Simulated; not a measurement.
# Mn2Sn2O6, r2SCAN +U: a self-consistent calculation at fixed positions

Program: an electronic-structure code (development build), plane waves with its own PAW datasets. The cell is strained, with displaced atoms. It was generated, and needn't be a real material.

## Input

Lengths are in Å, energies in eV and positions fractional. Keys for the starting density, mixing and convergence are left out.

```yaml
crystal:
  lattice:
    - [0.02277, -3.082541, 4.53957]
    - [2.532519, -1.784707, -4.557799]
    - [3.120712, 1.673421, 4.51109]
  atoms:
    - { symbol: Mn, position: [0.644623, 0.359781, 0.088583], spin: 4.5 }
    - { symbol: Mn, position: [0.359046, 0.633619, 0.922668], spin: -4.5 }
    - { symbol: Sn, position: [0.840731, 0.152786, 0.459826] }
    - { symbol: Sn, position: [0.140991, 0.84882, 0.549601] }
    - { symbol: O, position: [0.040262, 0.556138, 0.740963] }
    - { symbol: O, position: [0.440814, 0.219849, 0.745801] }
    - { symbol: O, position: [0.769035, 0.961197, 0.745262] }
    - { symbol: O, position: [0.95898, 0.431257, 0.243926] }
    - { symbol: O, position: [0.553573, 0.783762, 0.263347] }
    - { symbol: O, position: [0.224342, 0.033052, 0.246823] }
kpoints:
  mp_grid: { grid: [4, 4, 4], shift: [0.5, 0.0, 0.5] }
magnetization:
  spin_polarized: true
scf:
  occupations: { method: fermi_dirac }
hamiltonian:
  pseudopotentials: { kind: paw }
  xc: r2scan
  hubbard: { projectors: atomic, sites: [{ species: Mn, l: d, u_eff: 6.42 }] }
basis:
  ecutwfc: 500
```

## Result

- Free energy: -23297.1598 eV per cell, -2329.7160 eV per atom (its zero depends on the PAW datasets)
- Energy extrapolated to zero smearing: -23297.1598 eV per cell
- Valence electrons: 94
- k-points at the start of the run: 32
- Spin: collinear
- Total spin moment of the cell: about 0.0 μB

Electrons near each atom are the smooth valence density's integral over a sphere (radii in Å: Mn 1.40, Sn 1.40, O 0.95). The spheres may overlap, only waves up to 11 Å⁻¹ are summed, and the values aren't ionic charges. The spin moments are the program's own, from other spheres that don't overlap.

| Atom | Electrons | Spin moment, μB |
|---|---|---|
| Mn 1 | 13.94 | 4.26 |
| Mn 2 | 13.94 | -4.33 |
| Sn 3 | 12.59 | 0.00 |
| Sn 4 | 12.52 | 0.00 |
| O 5 | 5.74 | 0.00 |
| O 6 | 5.77 | 0.00 |
| O 7 | 5.76 | 0.00 |
| O 8 | 5.75 | 0.00 |
| O 9 | 5.76 | -0.01 |
| O 10 | 5.73 | 0.00 |

Long-wave Fourier components of the smooth valence density, as the integral over the cell of the density times exp(-iG·r), in electrons:

| h k l | d, Å | Re | Im |
|---|---|---|---|
| 0 0 1 | 4.720 | 0.42 | -0.17 |
| 1 -1 1 | 4.538 | -1.96 | 1.20 |
| 0 1 0 | 4.502 | -1.27 | -0.62 |
| 1 0 0 | 4.500 | -1.29 | 0.74 |
| 0 1 -1 | 3.983 | -14.8 | -0.62 |
| 1 0 1 | 3.951 | -13.7 | -0.41 |
| 1 -1 0 | 3.920 | -15.5 | 0.19 |
| 1 -1 2 | 2.865 | -27.5 | 2.32 |
| 1 0 -1 | 2.834 | -26.8 | -1.53 |
| 0 1 1 | 2.824 | -27.5 | -0.02 |
| 1 -2 1 | 2.755 | 22.8 | -1.09 |
| 1 1 0 | 2.748 | 22.4 | 0.62 |
| 2 -1 1 | 2.743 | 22.0 | -0.54 |
| 0 1 -2 | 2.450 | 5.42 | 0.40 |

This state isn't known to be the ground state.
